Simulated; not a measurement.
# NiV2Se4, PBE: a self-consistent calculation at fixed positions

Program: an electronic-structure code (development build), plane waves with its own PAW datasets. The cell matches entry 4344328 of the Crystallography Open Database, at 0.980 times its volume per atom.

## Input

Lengths are in Å, energies in eV and positions fractional. Keys for the starting density, mixing and convergence are left out.

```yaml
crystal:
  lattice:
    - [0.0, 3.413594, 0.0]
    - [6.425443, -1.706797, 0.0]
    - [2.750431, 0.0, -5.444926]
  atoms:
    - { symbol: Ni, position: [0.0, 0.0, 0.0] }
    - { symbol: V, position: [0.7408, 0.4816, 0.3049] }
    - { symbol: V, position: [0.2592, 0.5184, 0.6951] }
    - { symbol: Se, position: [0.6375, 0.275, 0.027] }
    - { symbol: Se, position: [0.3625, 0.725, 0.973] }
    - { symbol: Se, position: [0.1108, 0.2216, 0.5512] }
    - { symbol: Se, position: [0.8892, 0.7784, 0.4488] }
kpoints:
  mp_grid: { grid: [6, 3, 4], shift: [0.5, 0.0, 0.0] }
magnetization:
  spin_polarized: false
scf:
  occupations: { method: fermi_dirac }
  lower_state_search: "off"
hamiltonian:
  pseudopotentials: { kind: paw }
  xc: pbe
basis:
  ecutwfc: 420
```

## Result

- Free energy: -33544.9595 eV per cell, -4792.1371 eV per atom (its zero depends on the PAW datasets)
- Energy extrapolated to zero smearing: -33544.8606 eV per cell
- Valence electrons: 108
- k-points at the start of the run: 36
- Spin: not polarised

Electrons near each atom are the smooth valence density's integral over a sphere (radii in Å: Ni 1.38, V 1.40, Se 1.40). The spheres may overlap, only waves up to 11 Å⁻¹ are summed, and the values aren't ionic charges.

| Atom | Electrons |
|---|---|
| Ni 1 | 17.68 |
| V 2 | 12.48 |
| V 3 | 12.48 |
| Se 4 | 15.15 |
| Se 5 | 15.15 |
| Se 6 | 15.29 |
| Se 7 | 15.29 |

Long-wave Fourier components of the smooth valence density, as its integral over the cell times exp(-iG·r), in electrons:

| h k l | d, Å | Re | Im |
|---|---|---|---|
| 0 1 0 | 5.735 | -5.31 | 0.00 |
| 0 0 1 | 5.445 | 9.81 | 0.00 |
| 0 1 1 | 5.326 | 16.3 | 0.00 |
| 0 1 -1 | 3.279 | 11.3 | 0.00 |
| 1 0 0 | 3.272 | 15.8 | 0.00 |
| 1 -1 0 | 3.272 | 15.8 | 0.00 |
| 0 2 1 | 3.201 | 14.6 | 0.00 |
| 0 1 2 | 3.049 | 7.50 | 0.00 |
| 1 0 1 | 2.979 | 7.03 | 0.00 |
| 1 -1 -1 | 2.979 | 7.03 | 0.00 |
| 0 2 0 | 2.868 | -10.9 | 0.00 |
| 0 0 2 | 2.723 | 36.5 | 0.00 |
| 0 2 2 | 2.663 | -35.8 | 0.00 |
| 1 0 -1 | 2.658 | -35.1 | 0.00 |

This state isn't known to be the ground state.
